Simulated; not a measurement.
# O6CoNa2H6, r2SCAN: a self-consistent calculation at fixed positions

Program: an electronic-structure code (development build), plane waves with its own PAW datasets. The cell is a known structure type with other elements put in, at an estimated volume. It was generated, and needn't be a real material.

## Input

Lengths are in Å, energies in eV and positions fractional. Keys for the starting density, mixing and convergence are left out.

```yaml
crystal:
  lattice:
    - [2.919293, 5.056359, 0.0]
    - [-2.919293, 5.056359, 0.0]
    - [0.0, 0.0, 4.761186]
  atoms:
    - { symbol: O, position: [0.296, 0.727, 0.256] }
    - { symbol: O, position: [0.977, 0.296, 0.256] }
    - { symbol: O, position: [0.727, 0.977, 0.256] }
    - { symbol: O, position: [0.704, 0.273, 0.744] }
    - { symbol: O, position: [0.023, 0.704, 0.744] }
    - { symbol: O, position: [0.273, 0.023, 0.744] }
    - { symbol: Co, position: [0.0, 0.0, 0.0], spin: 3.0 }
    - { symbol: Na, position: [0.3333, 0.3334, 0.0] }
    - { symbol: Na, position: [0.6667, 0.6666, 0.0] }
    - { symbol: H, position: [0.346, 0.803, 0.404] }
    - { symbol: H, position: [0.851, 0.346, 0.404] }
    - { symbol: H, position: [0.803, 0.851, 0.404] }
    - { symbol: H, position: [0.654, 0.197, 0.596] }
    - { symbol: H, position: [0.149, 0.654, 0.596] }
    - { symbol: H, position: [0.197, 0.149, 0.596] }
kpoints:
  mp_grid: { grid: [4, 4, 4], shift: [0.0, 0.0, 0.0] }
magnetization:
  spin_polarized: true
scf:
  occupations: { method: tetrahedron }
hamiltonian:
  pseudopotentials: { kind: paw }
  xc: r2scan
basis:
  ecutwfc: 500
```

## Result

- Free energy: -11617.0455 eV per cell, -774.4697 eV per atom (its zero depends on the PAW datasets)
- Valence electrons: 77
- k-points at the start of the run: 36
- Spin: collinear
- Total spin moment of the cell: about 1.0 μB

Electrons near each atom are the smooth valence density's integral over a sphere (radii in Å: O 0.95, Co 1.39, Na 1.40, H 0.66). The spheres may overlap, only waves up to 11 Å⁻¹ are summed, and the values aren't ionic charges. The spin moments are the program's own, from other spheres that don't overlap.

| Atom | Electrons | Spin moment, μB |
|---|---|---|
| O 1 | 5.81 | -0.03 |
| O 2 | 5.81 | -0.02 |
| O 3 | 5.81 | -0.01 |
| O 4 | 5.81 | -0.03 |
| O 5 | 5.81 | -0.02 |
| O 6 | 5.81 | -0.01 |
| Co 7 | 16.49 | 1.27 |
| Na 8 | 8.36 | 0.00 |
| Na 9 | 8.36 | 0.00 |
| H 10 | 1.10 | 0.00 |
| H 11 | 1.10 | 0.00 |
| H 12 | 1.10 | 0.00 |
| H 13 | 1.10 | 0.00 |
| H 14 | 1.10 | 0.00 |
| H 15 | 1.10 | 0.00 |

Long-wave Fourier components of the smooth valence density, as its integral over the cell times exp(-iG·r), in electrons:

| h k l | d, Å | Re | Im |
|---|---|---|---|
| 0 1 0 | 5.056 | 13.7 | 0.00 |
| 1 0 0 | 5.056 | 13.7 | 0.00 |
| 1 1 0 | 5.056 | 13.7 | 0.00 |
| 0 0 1 | 4.761 | 25.3 | 0.00 |
| 0 1 1 | 3.466 | 7.74 | 0.00 |
| 0 1 -1 | 3.466 | 3.06 | 0.00 |
| 1 0 1 | 3.466 | 7.77 | 0.00 |
| 1 0 -1 | 3.466 | 3.09 | 0.00 |
| 1 1 1 | 3.466 | 3.11 | 0.00 |
| 1 1 -1 | 3.466 | 7.76 | 0.00 |
| 1 -1 0 | 2.919 | 12.5 | 0.00 |
| 1 2 0 | 2.919 | 12.5 | 0.00 |
| 2 1 0 | 2.919 | 12.5 | 0.00 |
| 0 2 0 | 2.528 | -2.83 | 0.00 |

This state isn't known to be the ground state.
